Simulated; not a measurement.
# N2Cr4, PBE with spin-orbit coupling: a self-consistent calculation at fixed positions

Program: an electronic-structure code (development build), plane waves with its own PAW datasets. The cell is a known structure type with other elements put in, at an estimated volume. It was generated, and needn't be a real material.

## Input

Lengths are in Å, energies in eV and positions fractional. Keys for the starting density, mixing and convergence are left out.

```yaml
crystal:
  lattice:
    - [2.687818, 0.0, 0.0]
    - [0.0, 4.654864, 0.0]
    - [0.0, 0.0, 4.294861]
  atoms:
    - { symbol: "N", position: [0.0, 0.0, 0.0] }
    - { symbol: "N", position: [0.5, 0.5, 0.5] }
    - { symbol: Cr, position: [0.0, 0.351, 0.242], spin: 3, spin_axis: [0.0, 0.0, 1.0] }
    - { symbol: Cr, position: [0.5, 0.149, 0.742], spin: 3, spin_axis: [0.0, 0.0, 1.0] }
    - { symbol: Cr, position: [0.0, 0.649, 0.758], spin: 3, spin_axis: [0.0, 0.0, 1.0] }
    - { symbol: Cr, position: [0.5, 0.851, 0.258], spin: 3, spin_axis: [0.0, 0.0, 1.0] }
kpoints:
  mp_grid: { grid: [7, 4, 4], shift: [0.0, 0.0, 0.5] }
magnetization:
  noncollinear: true
  spin_orbit: true
scf:
  occupations: { method: fermi_dirac, width: 0.0345 }
hamiltonian:
  pseudopotentials: { kind: paw_fr }
  xc: pbe
basis:
  ecutwfc: 420
```

## Result

- Free energy: -14281.4115 eV per cell, -2380.2353 eV per atom (its zero depends on the PAW datasets)
- Energy extrapolated to zero smearing: -14281.3978 eV per cell
- Valence electrons: 66
- k-points at the start of the run: 24
- Spin: spinor wavefunctions, with every site's spin moment under 0.01 μB

Electrons near each atom are the smooth valence density's integral over a sphere (radii in Å: N 1.02, Cr 1.40). The spheres may overlap, only waves up to 11 Å⁻¹ are summed, and the values aren't ionic charges.

| Atom | Electrons |
|---|---|
| N 1 | 5.40 |
| N 2 | 5.40 |
| Cr 3 | 14.71 |
| Cr 4 | 14.71 |
| Cr 5 | 14.71 |
| Cr 6 | 14.71 |

Long-wave Fourier components of the smooth valence density, as its integral over the cell times exp(-iG·r), in electrons:

| h k l | d, Å | Re | Im |
|---|---|---|---|
| 0 1 1 | 3.156 | 5.61 | 0.00 |
| 0 1 -1 | 3.156 | 5.61 | 0.00 |
| 1 1 0 | 2.328 | -13.0 | 0.00 |
| 1 -1 0 | 2.328 | -13.0 | 0.00 |
| 0 2 0 | 2.327 | -3.86 | 0.00 |
| 1 0 1 | 2.278 | 6.56 | 0.00 |
| 1 0 -1 | 2.278 | 6.56 | 0.00 |
| 0 0 2 | 2.147 | -23.5 | 0.00 |
| 1 1 1 | 2.046 | -21.7 | 0.00 |
| 1 1 -1 | 2.046 | 21.7 | 0.00 |
| 1 -1 1 | 2.046 | 21.7 | 0.00 |
| 1 -1 -1 | 2.046 | -21.7 | 0.00 |
| 0 2 1 | 2.046 | 25.7 | 0.00 |
| 0 2 -1 | 2.046 | -25.7 | 0.00 |

This state isn't known to be the ground state.
